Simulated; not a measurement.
# O4C4H2Sr2, r2SCAN: a self-consistent calculation at fixed positions

Program: an electronic-structure code (development build), plane waves with its own PAW datasets. The cell is a known structure type with other elements put in, at an estimated volume, with no exact symmetry. It was generated, and needn't be a real material.

## Input

Lengths are in Å, energies in eV and positions fractional. Keys for the starting density, mixing and convergence are left out.

```yaml
crystal:
  lattice:
    - [3.89877141, 0.0201645, -0.02084093]
    - [1.15898396, 5.53788541, -0.04536431]
    - [0.47921397, 1.83778431, 7.90540969]
  atoms:
    - { symbol: O, position: [0.912822, 0.81897, 0.719687] }
    - { symbol: O, position: [0.104713, 0.193949, 0.27755] }
    - { symbol: O, position: [0.617871, 0.274881, 0.648949] }
    - { symbol: O, position: [0.460298, 0.731082, 0.350992] }
    - { symbol: C, position: [0.79025, 0.047602, 0.73756] }
    - { symbol: C, position: [0.205673, 0.954525, 0.235411] }
    - { symbol: C, position: [0.930499, 0.103156, 0.928552] }
    - { symbol: C, position: [0.040975, 0.887983, 0.072831] }
    - { symbol: H, position: [0.863375, 0.327547, 0.948146] }
    - { symbol: H, position: [0.12031, 0.700457, 0.057686] }
    - { symbol: Sr, position: [0.411203, 0.698293, 0.602067] }
    - { symbol: Sr, position: [0.519166, 0.336449, 0.365026] }
kpoints:
  mp_grid: { grid: [5, 4, 3], shift: [0.0, 0.5, 0.0] }
magnetization:
  spin_polarized: false
scf:
  occupations: { method: fermi_dirac }
  lower_state_search: "off"
hamiltonian:
  pseudopotentials: { kind: paw }
  xc: r2scan
basis:
  ecutwfc: 500
```

## Result

- Free energy: -10419.6146 eV per cell, -868.3012 eV per atom (its zero depends on the PAW datasets)
- Energy extrapolated to zero smearing: -10419.6096 eV per cell
- Valence electrons: 62
- k-points at the start of the run: 30
- Spin: not polarised

Electrons near each atom are the smooth valence density's integral over a sphere (radii in Å: O 0.95, C 1.06, H 0.66, Sr 1.40). The spheres may overlap, only waves up to 11 Å⁻¹ are summed, and the values aren't ionic charges.

| Atom | Electrons |
|---|---|
| O 1 | 5.96 |
| O 2 | 5.84 |
| O 3 | 5.89 |
| O 4 | 5.82 |
| C 5 | 4.70 |
| C 6 | 4.06 |
| C 7 | 3.88 |
| C 8 | 4.15 |
| H 9 | 0.67 |
| H 10 | 0.89 |
| Sr 11 | 8.50 |
| Sr 12 | 8.38 |

Long-wave Fourier components of the smooth valence density, as its integral over the cell times exp(-iG·r), in electrons:

| h k l | d, Å | Re | Im |
|---|---|---|---|
| 0 0 1 | 7.921 | -13.0 | -1.44 |
| 0 1 0 | 5.397 | 7.43 | 0.70 |
| 0 1 1 | 4.999 | 3.06 | 0.38 |
| 0 1 -1 | 4.065 | 12.7 | -2.42 |
| 0 0 2 | 3.960 | -12.3 | -0.80 |
| 1 0 0 | 3.812 | -3.68 | -0.20 |
| 0 1 2 | 3.590 | 1.69 | 0.41 |
| 1 1 0 | 3.463 | 19.2 | 0.01 |
| 1 0 1 | 3.446 | 3.66 | 2.95 |
| 1 0 -1 | 3.424 | 28.4 | -1.60 |
| 1 1 1 | 3.360 | -16.5 | 3.42 |
| 1 1 -1 | 3.013 | 8.69 | -1.57 |
| 0 1 -2 | 2.904 | -10.5 | 3.50 |
| 1 -1 0 | 2.853 | 6.32 | 0.75 |

This state isn't known to be the ground state.
